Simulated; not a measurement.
# Pb3As2O6Cl4, r2SCAN: a self-consistent calculation at fixed positions

Program: an electronic-structure code (development build), plane waves with its own PAW datasets. The cell is a crystal's, with a point defect. It was generated, and needn't be a real material.

## Input

Lengths are in Å, energies in eV and positions fractional. Keys for the starting density, mixing and convergence are left out.

```yaml
crystal:
  lattice:
    - [6.582547, -0.036514, 0.029244]
    - [-0.031473, 5.725435, 0.104274]
    - [-0.072529, 0.176013, 9.276481]
  atoms:
    - { symbol: Pb, position: [0.69044, 0.771847, 0.542397] }
    - { symbol: Pb, position: [0.559407, 0.242649, 0.813558] }
    - { symbol: Pb, position: [0.483795, 0.720406, 0.162316] }
    - { symbol: As, position: [0.771116, 0.272067, 0.320867] }
    - { symbol: As, position: [0.211472, 0.752721, 0.719902] }
    - { symbol: O, position: [0.758092, 0.242971, 0.130794] }
    - { symbol: O, position: [0.256622, 0.767473, 0.868457] }
    - { symbol: O, position: [0.581598, 0.020317, 0.328282] }
    - { symbol: O, position: [0.356107, 0.49304, 0.650531] }
    - { symbol: O, position: [0.381114, 0.962143, 0.650061] }
    - { symbol: O, position: [0.621352, 0.461389, 0.377774] }
    - { symbol: Cl, position: [0.223912, 0.242226, 0.119038] }
    - { symbol: Cl, position: [0.72315, 0.803934, 0.890937] }
    - { symbol: Cl, position: [0.873124, 0.240098, 0.664138] }
    - { symbol: Cl, position: [0.152358, 0.771988, 0.339914] }
kpoints:
  mp_grid: { grid: [3, 3, 2], shift: [0.5, 0.5, 0.0] }
magnetization:
  spin_polarized: false
scf:
  occupations: { method: fermi_dirac, width: 0.0258 }
  lower_state_search: "off"
hamiltonian:
  pseudopotentials: { kind: paw }
  xc: r2scan
basis:
  ecutwfc: 500
```

## Result

- Free energy: -53230.8197 eV per cell, -3548.7213 eV per atom (its zero depends on the PAW datasets)
- Energy extrapolated to zero smearing: -53230.8073 eV per cell
- Valence electrons: 136
- k-points at the start of the run: 10
- Spin: not polarised

Electrons near each atom are the smooth valence density's integral over a sphere (radii in Å: Pb 1.40, As 1.40, O 0.95, Cl 1.28). The spheres may overlap, only waves up to 11 Å⁻¹ are summed, and the values aren't ionic charges.

| Atom | Electrons |
|---|---|
| Pb 1 | 11.73 |
| Pb 2 | 11.80 |
| Pb 3 | 11.70 |
| As 4 | 15.61 |
| As 5 | 16.60 |
| O 6 | 5.52 |
| O 7 | 6.17 |
| O 8 | 5.57 |
| O 9 | 5.52 |
| O 10 | 5.69 |
| O 11 | 5.87 |
| Cl 12 | 6.02 |
| Cl 13 | 6.17 |
| Cl 14 | 6.22 |
| Cl 15 | 6.11 |

Long-wave Fourier components of the smooth valence density, as its integral over the cell times exp(-iG·r), in electrons:

| h k l | d, Å | Re | Im |
|---|---|---|---|
| 0 0 1 | 9.272 | -12.2 | 5.34 |
| 1 0 0 | 6.582 | -31.0 | 11.8 |
| 0 1 0 | 5.722 | 2.69 | 9.58 |
| 1 0 -1 | 5.375 | -22.3 | -10.6 |
| 1 0 1 | 5.359 | 19.8 | -10.3 |
| 0 1 1 | 4.952 | -14.1 | -1.34 |
| 0 1 -1 | 4.790 | 16.9 | -8.93 |
| 0 0 2 | 4.636 | -31.8 | -2.28 |
| 1 -1 0 | 4.342 | -29.1 | 4.98 |
| 1 1 0 | 4.295 | 28.5 | -4.43 |
| 1 -1 -1 | 3.979 | -6.37 | 2.98 |
| 1 1 1 | 3.937 | -16.3 | 1.38 |
| 1 -1 1 | 3.887 | 10.6 | -0.21 |
| 1 1 -1 | 3.860 | 14.3 | 2.45 |

This state isn't known to be the ground state.
